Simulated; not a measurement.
# Cd4P6Na2, r2SCAN: a self-consistent calculation at fixed positions

Program: an electronic-structure code (development build), plane waves with its own PAW datasets. The cell is a known structure type with other elements put in, then strained and with its atoms displaced. It was generated, and needn't be a real material.

## Input

Lengths are in Å, energies in eV and positions fractional. Keys for the starting density, mixing and convergence are left out.

```yaml
crystal:
  lattice:
    - [3.775554, 4.379813, -0.015004]
    - [3.607529, -4.231427, -0.024762]
    - [1.181563, 0.015287, -7.232087]
  atoms:
    - { symbol: Cd, position: [0.142116, 0.862855, 0.995212] }
    - { symbol: Cd, position: [0.870153, 0.145219, 0.487134] }
    - { symbol: Cd, position: [0.652861, 0.351259, 0.929306] }
    - { symbol: Cd, position: [0.358825, 0.66838, 0.439562] }
    - { symbol: P, position: [0.234498, 0.137821, 0.663265] }
    - { symbol: P, position: [0.08469, 0.165898, 0.19209] }
    - { symbol: P, position: [0.024972, 0.435058, 0.981488] }
    - { symbol: P, position: [0.43061, 0.07991, 0.464189] }
    - { symbol: P, position: [0.44278, 0.336959, 0.266348] }
    - { symbol: P, position: [0.373409, 0.467764, 0.712841] }
    - { symbol: Na, position: [0.646729, 0.874551, 0.979491] }
    - { symbol: Na, position: [0.854835, 0.605118, 0.461775] }
kpoints:
  mp_grid: { grid: [3, 4, 3], shift: [0.0, 0.0, 0.0] }
magnetization:
  spin_polarized: false
scf:
  occupations: { method: tetrahedron }
  lower_state_search: "off"
hamiltonian:
  pseudopotentials: { kind: paw }
  xc: r2scan
basis:
  ecutwfc: 500
```

## Result

- Free energy: -40598.8259 eV per cell, -3383.2355 eV per atom (its zero depends on the PAW datasets)
- Valence electrons: 128
- k-points at the start of the run: 19
- Spin: not polarised

Electrons near each atom are the smooth valence density's integral over a sphere (radii in Å: Cd 1.40, P 1.39, Na 1.40). The spheres may overlap, only waves up to 11 Å⁻¹ are summed, and the values aren't ionic charges.

| Atom | Electrons |
|---|---|
| Cd 1 | 19.00 |
| Cd 2 | 18.99 |
| Cd 3 | 19.09 |
| Cd 4 | 19.30 |
| P 5 | 5.54 |
| P 6 | 5.02 |
| P 7 | 4.98 |
| P 8 | 5.83 |
| P 9 | 5.17 |
| P 10 | 5.16 |
| Na 11 | 8.38 |
| Na 12 | 8.40 |

Long-wave Fourier components of the smooth valence density, as its integral over the cell times exp(-iG·r), in electrons:

| h k l | d, Å | Re | Im |
|---|---|---|---|
| 0 0 1 | 7.226 | -2.26 | -1.59 |
| 1 0 0 | 5.668 | -0.30 | 0.68 |
| 0 1 0 | 5.451 | 0.99 | -2.03 |
| 1 0 1 | 4.766 | -7.52 | -1.00 |
| 0 1 1 | 4.643 | 12.5 | 0.26 |
| 1 -1 0 | 4.303 | -9.96 | -1.56 |
| 1 0 -1 | 4.206 | 4.82 | 4.78 |
| 0 1 -1 | 4.109 | -1.72 | 3.33 |
| 1 -1 -1 | 3.701 | -9.65 | -37.7 |
| 1 -1 1 | 3.693 | 8.92 | -37.5 |
| 1 1 0 | 3.638 | 41.3 | -5.88 |
| 0 0 2 | 3.613 | 60.3 | 27.5 |
| 1 1 1 | 3.491 | -1.52 | 4.79 |
| 1 0 2 | 3.240 | -0.34 | 0.34 |

This state isn't known to be the ground state.
